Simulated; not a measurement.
# SrO6B2Sn, a composed functional: a self-consistent calculation at fixed positions

Program: an electronic-structure code (development build), plane waves with its own PAW datasets. The cell is disordered. It was generated, and needn't be a real material.

## Input

Lengths are in Å, energies in eV and positions fractional. Keys for the starting density, mixing and convergence are left out.

```yaml
crystal:
  lattice:
    - [5.069611, -0.135544, -1.655432]
    - [0.0713, 5.43849, -0.304851]
    - [0.667168, -0.132174, 4.574455]
  atoms:
    - { symbol: Sr, position: [0.276685, 0.488027, 0.370598] }
    - { symbol: O, position: [0.65712, 0.836172, 0.593996] }
    - { symbol: O, position: [0.920308, 0.624658, 0.729143] }
    - { symbol: O, position: [0.528971, 0.771716, 0.029358] }
    - { symbol: O, position: [0.909819, 0.109621, 0.249078] }
    - { symbol: O, position: [0.2136, 0.958177, 0.141407] }
    - { symbol: O, position: [0.888032, 0.779424, 0.098106] }
    - { symbol: B, position: [0.325819, 0.006969, 0.613953] }
    - { symbol: B, position: [0.551738, 0.141099, 0.027095] }
    - { symbol: Sn, position: [0.924098, 0.190156, 0.759842] }
kpoints:
  mp_grid: { grid: [4, 4, 4], shift: [0.0, 0.0, 0.5] }
magnetization:
  spin_polarized: false
scf:
  occupations: { method: fermi_dirac }
  lower_state_search: "off"
hamiltonian:
  pseudopotentials: { kind: paw }
  xc: { exchange: { b88: 0.38, rpw86: 0.62 }, correlation: lyp }
basis:
  ecutwfc: 420
```

## Result

- Free energy: -13358.6500 eV per cell, -1335.8650 eV per atom (its zero depends on the PAW datasets)
- Energy extrapolated to zero smearing: -13358.5698 eV per cell
- Valence electrons: 66
- k-points at the start of the run: 32
- Spin: not polarised

Electrons near each atom are the smooth valence density's integral over a sphere (radii in Å: Sr 1.40, O 0.95, B 1.15, Sn 1.40). The spheres may overlap, only waves up to 11 Å⁻¹ are summed, and the values aren't ionic charges.

| Atom | Electrons |
|---|---|
| Sr 1 | 7.99 |
| O 2 | 5.41 |
| O 3 | 5.38 |
| O 4 | 5.34 |
| O 5 | 5.50 |
| O 6 | 5.40 |
| O 7 | 5.29 |
| B 8 | 2.24 |
| B 9 | 2.26 |
| Sn 10 | 12.11 |

Long-wave Fourier components of the smooth valence density, as its integral over the cell times exp(-iG·r), in electrons:

| h k l | d, Å | Re | Im |
|---|---|---|---|
| 0 1 0 | 5.429 | 10.6 | 4.32 |
| 1 0 0 | 5.258 | 12.0 | 5.97 |
| 0 0 1 | 4.543 | 4.20 | 1.52 |
| 1 -1 0 | 3.795 | 4.43 | 14.0 |
| 1 0 -1 | 3.767 | 11.9 | -2.95 |
| 1 1 0 | 3.759 | -0.15 | -4.74 |
| 0 1 -1 | 3.634 | 2.41 | 5.50 |
| 0 1 1 | 3.351 | 9.84 | 1.99 |
| 1 1 -1 | 3.188 | -3.94 | 0.65 |
| 1 0 1 | 3.181 | -9.17 | 6.49 |
| 1 -1 -1 | 3.010 | 2.08 | -0.76 |
| 1 -1 1 | 2.824 | -2.11 | -10.6 |
| 0 2 0 | 2.714 | -6.06 | -5.68 |
| 1 1 1 | 2.672 | 7.95 | -9.82 |

This state isn't known to be the ground state.
